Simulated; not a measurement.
# Ga2TmOs2, PBE: a self-consistent calculation at fixed positions

Program: an electronic-structure code (development build), plane waves with its own PAW datasets. The cell is a known structure type with other elements put in, then strained and with its atoms displaced. It was generated, and needn't be a real material.

## Input

Lengths are in Å, energies in eV and positions fractional. Keys for the starting density, mixing and convergence are left out.

```yaml
crystal:
  lattice:
    - [-0.014806, 4.020708, 0.02844]
    - [4.079959, -0.014806, -0.031429]
    - [2.069371, 1.969655, -4.800047]
  atoms:
    - { symbol: Ga, position: [0.353177, 0.392952, 0.261053] }
    - { symbol: Ga, position: [0.612875, 0.623191, 0.744871] }
    - { symbol: Tm, position: [0.001272, 0.981495, 0.001192] }
    - { symbol: Os, position: [0.740118, 0.286338, 0.483616] }
    - { symbol: Os, position: [0.251506, 0.786481, 0.511067] }
kpoints:
  mp_grid: { grid: [5, 5, 4], shift: [0.5, 0.0, 0.5] }
magnetization:
  spin_polarized: false
scf:
  occupations: { method: fermi_dirac }
  lower_state_search: "off"
hamiltonian:
  pseudopotentials: { kind: paw }
  xc: pbe
basis:
  ecutwfc: 420
```

## Result

- Free energy: -43245.0407 eV per cell, -8649.0081 eV per atom (its zero depends on the PAW datasets)
- Energy extrapolated to zero smearing: -43244.8258 eV per cell
- Valence electrons: 81
- k-points at the start of the run: 50
- Spin: not polarised

Electrons near each atom are the smooth valence density's integral over a sphere (radii in Å: Ga 1.40, Tm 1.40, Os 1.40). The spheres may overlap, only waves up to 11 Å⁻¹ are summed, and the values aren't ionic charges.

| Atom | Electrons |
|---|---|
| Ga 1 | 13.31 |
| Ga 2 | 13.24 |
| Tm 3 | 20.96 |
| Os 4 | 15.30 |
| Os 5 | 15.31 |

Long-wave Fourier components of the smooth valence density, as its integral over the cell times exp(-iG·r), in electrons:

| h k l | d, Å | Re | Im |
|---|---|---|---|
| 0 0 1 | 4.798 | -7.16 | -0.55 |
| 0 1 1 | 3.775 | 3.06 | 3.23 |
| 0 1 0 | 3.734 | 2.31 | 2.84 |
| 1 0 0 | 3.727 | 3.04 | -1.64 |
| 1 0 1 | 3.690 | 6.32 | -1.39 |
| 1 -1 0 | 2.874 | 15.9 | -3.56 |
| 1 1 1 | 2.853 | 16.0 | 5.43 |
| 0 1 2 | 2.536 | 29.9 | -0.25 |
| 1 0 -1 | 2.520 | 25.8 | 1.55 |
| 0 1 -1 | 2.499 | 26.5 | 1.05 |
| 1 -1 -1 | 2.488 | 25.7 | 1.41 |
| 1 0 2 | 2.486 | 23.2 | 0.36 |
| 1 1 2 | 2.453 | 25.3 | -1.13 |
| 1 1 0 | 2.451 | 28.1 | -1.37 |

This state isn't known to be the ground state.
